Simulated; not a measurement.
# RuNaO2, r2SCAN: a self-consistent calculation at fixed positions

Program: an electronic-structure code (development build), plane waves with its own PAW datasets. The cell is a slab in vacuum. It was generated, and needn't be a real material.

## Input

Lengths are in Å, energies in eV and positions fractional. Keys for the starting density, mixing and convergence are left out.

```yaml
crystal:
  lattice:
    - [3.058115, 0.0, 0.0]
    - [1.593409, -2.649905, 0.0]
    - [0.0, 0.0, 20.80621143]
  atoms:
    - { symbol: Ru, position: [0.397782, 0.150215, 0.5462848] }
    - { symbol: Na, position: [0.976771, 0.914305, 0.40853185] }
    - { symbol: O, position: [0.140013, 0.77319, 0.59146815] }
    - { symbol: O, position: [0.686349, 0.525529, 0.49157456] }
kpoints:
  mp_grid: { grid: [7, 7, 1], shift: [0.0, 0.5, 0.0] }
magnetization:
  spin_polarized: true
scf:
  occupations: { method: fermi_dirac }
hamiltonian:
  pseudopotentials: { kind: paw }
  xc: r2scan
efield:
  axis: 3
  dipole_correction: true
basis:
  ecutwfc: 500
```

## Result

- Free energy: -8514.5365 eV per cell, -2128.6341 eV per atom (its zero depends on the PAW datasets)
- Energy extrapolated to zero smearing: -8514.5049 eV per cell
- Valence electrons: 37
- k-points at the start of the run: 25
- Spin: collinear
- Total spin moment of the cell: about 1.4 μB

Electrons near each atom are the smooth valence density's integral over a sphere (radii in Å: Ru 1.40, Na 1.40, O 0.95). The spheres may overlap, only waves up to 11 Å⁻¹ are summed, and the values aren't ionic charges. The spin moments are the program's own, from other spheres that don't overlap.

| Atom | Electrons | Spin moment, μB |
|---|---|---|
| Ru 1 | 15.55 | 0.82 |
| Na 2 | 8.32 | 0.00 |
| O 3 | 5.72 | 0.17 |
| O 4 | 5.72 | 0.10 |

Long-wave Fourier components of the smooth valence density, as the integral over the cell of the density times exp(-iG·r), in electrons:

| h k l | d, Å | Re | Im |
|---|---|---|---|
| 0 0 1 | 20.806 | -33.6 | 2.65 |
| 0 0 2 | 10.403 | 24.4 | -5.23 |
| 0 0 3 | 6.935 | -12.7 | 7.48 |
| 0 0 4 | 5.202 | 1.81 | -9.05 |
| 0 0 5 | 4.161 | 5.60 | 9.73 |
| 0 0 6 | 3.468 | -8.41 | -9.52 |
| 0 0 7 | 2.972 | 7.08 | 8.44 |
| 1 1 0 | 2.676 | 1.23 | 4.64 |
| 1 1 1 | 2.655 | -0.17 | -6.68 |
| 1 1 -1 | 2.655 | -0.32 | -0.40 |
| 0 1 0 | 2.650 | 6.92 | 1.05 |
| 0 1 1 | 2.629 | -4.16 | -1.16 |
| 0 1 -1 | 2.629 | -7.29 | 0.78 |
| 1 0 0 | 2.621 | 0.51 | -3.43 |

This state isn't known to be the ground state.
